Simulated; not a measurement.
# Yb2Br4, a composed functional: a self-consistent calculation at fixed positions

Program: an electronic-structure code (development build), plane waves with its own PAW datasets. The cell is strained, with displaced atoms. It was generated, and needn't be a real material.

## Input

Lengths are in Å, energies in eV and positions fractional. Keys for the starting density, mixing and convergence are left out.

```yaml
crystal:
  lattice:
    - [6.445986, -0.047376, 0.093155]
    - [-0.049519, 7.037974, 0.126838]
    - [0.061401, 0.079983, 4.252518]
  atoms:
    - { symbol: Yb, position: [0.018594, 0.957375, 0.959726] }
    - { symbol: Yb, position: [0.531029, 0.527447, 0.429979] }
    - { symbol: Br, position: [0.251948, 0.324204, 0.950161] }
    - { symbol: Br, position: [0.732687, 0.653608, 0.968973] }
    - { symbol: Br, position: [0.804013, 0.200897, 0.523855] }
    - { symbol: Br, position: [0.208684, 0.832276, 0.498528] }
kpoints:
  mp_grid: { grid: [3, 3, 4], shift: [0.5, 0.5, 0.5] }
magnetization:
  spin_polarized: false
scf:
  occupations: { method: fermi_dirac }
  lower_state_search: "off"
hamiltonian:
  pseudopotentials: { kind: paw }
  xc: { exchange: { rpbe: 0.82, slater: 0.18 }, correlation: pbe }
basis:
  ecutwfc: 420
```

## Result

- Free energy: -38566.3066 eV per cell, -6427.7178 eV per atom (its zero depends on the PAW datasets)
- Energy extrapolated to zero smearing: -38566.3045 eV per cell
- Valence electrons: 76
- k-points at the start of the run: 18
- Spin: not polarised

Electrons near each atom are the smooth valence density's integral over a sphere (radii in Å: Yb 1.40, Br 1.40). The spheres may overlap, only waves up to 11 Å⁻¹ are summed, and the values aren't ionic charges.

| Atom | Electrons |
|---|---|
| Yb 1 | 22.20 |
| Yb 2 | 22.16 |
| Br 3 | 6.10 |
| Br 4 | 6.29 |
| Br 5 | 6.12 |
| Br 6 | 6.27 |

Long-wave Fourier components of the smooth valence density, as the integral over the cell of the density times exp(-iG·r), in electrons:

| h k l | d, Å | Re | Im |
|---|---|---|---|
| 0 1 0 | 7.034 | -1.78 | 8.44 |
| 1 0 0 | 6.443 | 3.02 | 1.47 |
| 1 -1 0 | 4.788 | 40.0 | -8.65 |
| 1 1 0 | 4.716 | 40.0 | -6.50 |
| 0 0 1 | 4.249 | 0.97 | -0.42 |
| 0 1 1 | 3.698 | 27.6 | 13.3 |
| 1 0 1 | 3.596 | 32.7 | 7.17 |
| 0 1 -1 | 3.579 | 25.0 | -9.25 |
| 0 2 0 | 3.517 | 23.9 | 3.62 |
| 1 0 -1 | 3.500 | 28.5 | -17.0 |
| 1 1 1 | 3.232 | -13.1 | 4.92 |
| 2 0 0 | 3.222 | 20.9 | -10.8 |
| 1 -1 -1 | 3.183 | 9.23 | -3.43 |
| 1 -1 1 | 3.172 | 11.2 | -7.95 |

This state isn't known to be the ground state.
